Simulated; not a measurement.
# Li2Pr2O4, PBE: a self-consistent calculation at fixed positions

Program: an electronic-structure code (development build), plane waves with its own PAW datasets. The cell is a known structure type with other elements put in, at an estimated volume. It was generated, and needn't be a real material.

## Input

Lengths are in Å, energies in eV and positions fractional. Keys for the starting density, mixing and convergence are left out.

```yaml
crystal:
  lattice:
    - [1.61245053, 2.79284896, 0.0]
    - [4.83734958, -2.79284896, 0.0]
    - [0.0, -1.8618956, 5.52422523]
  atoms:
    - { symbol: Li, position: [0.25, 0.25, 0.5] }
    - { symbol: Li, position: [0.75, 0.75, 0.5] }
    - { symbol: Pr, position: [0.0, 0.0, 0.0] }
    - { symbol: Pr, position: [0.5, 0.5, 0.0] }
    - { symbol: O, position: [0.393, 0.869, 0.786] }
    - { symbol: O, position: [0.893, 0.369, 0.786] }
    - { symbol: O, position: [0.107, 0.631, 0.214] }
    - { symbol: O, position: [0.607, 0.131, 0.214] }
kpoints:
  mp_grid: { grid: [6, 3, 3], shift: [0.5, 0.0, 0.0] }
magnetization:
  spin_polarized: true
scf:
  occupations: { method: fermi_dirac }
hamiltonian:
  pseudopotentials: { kind: paw }
  xc: pbe
basis:
  ecutwfc: 420
```

## Result

- Free energy: -16557.0964 eV per cell, -2069.6371 eV per atom (its zero depends on the PAW datasets)
- Energy extrapolated to zero smearing: -16556.9679 eV per cell
- Valence electrons: 56
- k-points at the start of the run: 27
- Spin: collinear
- Total spin moment of the cell: about 4.0 μB

Electrons near each atom are the smooth valence density's integral over a sphere (radii in Å: Li 1.40, Pr 1.40, O 0.95). The spheres may overlap, only waves up to 11 Å⁻¹ are summed, and the values aren't ionic charges. The spin moments are the program's own, from other spheres that don't overlap.

| Atom | Electrons | Spin moment, μB |
|---|---|---|
| Li 1 | 2.55 | 0.00 |
| Li 2 | 2.55 | 0.00 |
| Pr 3 | 11.08 | 1.71 |
| Pr 4 | 11.08 | 1.71 |
| O 5 | 5.76 | -0.03 |
| O 6 | 5.76 | -0.03 |
| O 7 | 5.76 | -0.03 |
| O 8 | 5.76 | -0.03 |

Long-wave Fourier components of the smooth valence density, as its integral over the cell times exp(-iG·r), in electrons:

| h k l | d, Å | Re | Im |
|---|---|---|---|
| 0 0 1 | 5.524 | 19.9 | 0.00 |
| 0 0 2 | 2.762 | -1.82 | 0.00 |
| 1 1 0 | 2.754 | 5.18 | 0.00 |
| 1 -1 -1 | 2.754 | 5.18 | 0.00 |
| 0 2 0 | 2.754 | 5.18 | 0.00 |
| 1 1 -1 | 2.647 | -3.61 | 0.00 |
| 1 -1 0 | 2.647 | -3.61 | 0.00 |
| 0 2 1 | 2.647 | -3.61 | 0.00 |
| 1 1 1 | 2.316 | 24.4 | 0.00 |
| 1 -1 -2 | 2.316 | 24.4 | 0.00 |
| 0 2 -1 | 2.316 | 24.4 | 0.00 |
| 1 1 -2 | 2.136 | -2.12 | 0.00 |
| 1 -1 1 | 2.136 | -2.12 | 0.00 |
| 0 2 2 | 2.136 | -2.12 | 0.00 |

This state isn't known to be the ground state. An open f shell has many self-consistent states, and a run often ends in a higher one.
